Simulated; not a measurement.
# Ir3Ce, PBE: a self-consistent calculation at fixed positions

Program: an electronic-structure code (development build), plane waves with its own PAW datasets. The cell is a known structure type with other elements put in, then strained and with its atoms displaced. It was generated, and needn't be a real material.

## Input

Lengths are in Å, energies in eV and positions fractional. Keys for the starting density, mixing and convergence are left out.

```yaml
crystal:
  lattice:
    - [4.022984, -0.00953, 0.002914]
    - [-0.00953, 4.000055, -0.00597]
    - [0.002914, -0.00597, 4.003912]
  atoms:
    - { symbol: Ir, position: [0.025637, 0.508303, 0.498744] }
    - { symbol: Ir, position: [0.528248, 0.985853, 0.506047] }
    - { symbol: Ir, position: [0.517931, 0.504637, 0.006786] }
    - { symbol: Ce, position: [0.040071, 0.010328, 0.942964] }
kpoints:
  mp_grid: { grid: [5, 5, 5], shift: [0.5, 0.0, 0.5] }
magnetization:
  spin_polarized: false
scf:
  occupations: { method: fermi_dirac, width: 0.1359 }
hamiltonian:
  pseudopotentials: { kind: paw }
  xc: pbe
basis:
  ecutwfc: 420
```

## Result

- Free energy: -42383.0855 eV per cell, -10595.7714 eV per atom (its zero depends on the PAW datasets)
- Energy extrapolated to zero smearing: -42383.0015 eV per cell
- Valence electrons: 63
- k-points at the start of the run: 63
- Spin: not polarised

Electrons near each atom are the smooth valence density's integral over a sphere (radii in Å: Ir 1.40, Ce 1.40). The spheres may overlap, only waves up to 11 Å⁻¹ are summed, and the values aren't ionic charges.

| Atom | Electrons |
|---|---|
| Ir 1 | 16.15 |
| Ir 2 | 16.16 |
| Ir 3 | 16.12 |
| Ce 4 | 9.97 |

Long-wave Fourier components of the smooth valence density, as its integral over the cell times exp(-iG·r), in electrons:

| h k l | d, Å | Re | Im |
|---|---|---|---|
| 1 0 0 | 4.023 | -5.65 | -0.13 |
| 0 0 1 | 4.004 | -5.97 | 2.30 |
| 0 1 0 | 4.000 | -5.58 | 1.67 |
| 1 -1 0 | 2.843 | -5.00 | 1.94 |
| 1 0 1 | 2.840 | -5.29 | 1.33 |
| 1 0 -1 | 2.836 | -5.96 | -1.46 |
| 0 1 -1 | 2.834 | -5.57 | -3.60 |
| 1 1 0 | 2.830 | -5.32 | 0.20 |
| 0 1 1 | 2.826 | -5.42 | 0.99 |
| 1 -1 1 | 2.322 | 23.8 | -3.40 |
| 1 -1 -1 | 2.315 | 23.5 | -4.04 |
| 1 1 -1 | 2.312 | 23.3 | -4.18 |
| 1 1 1 | 2.310 | 23.7 | -3.60 |
| 2 0 0 | 2.011 | 17.7 | -5.78 |

This state isn't known to be the ground state.
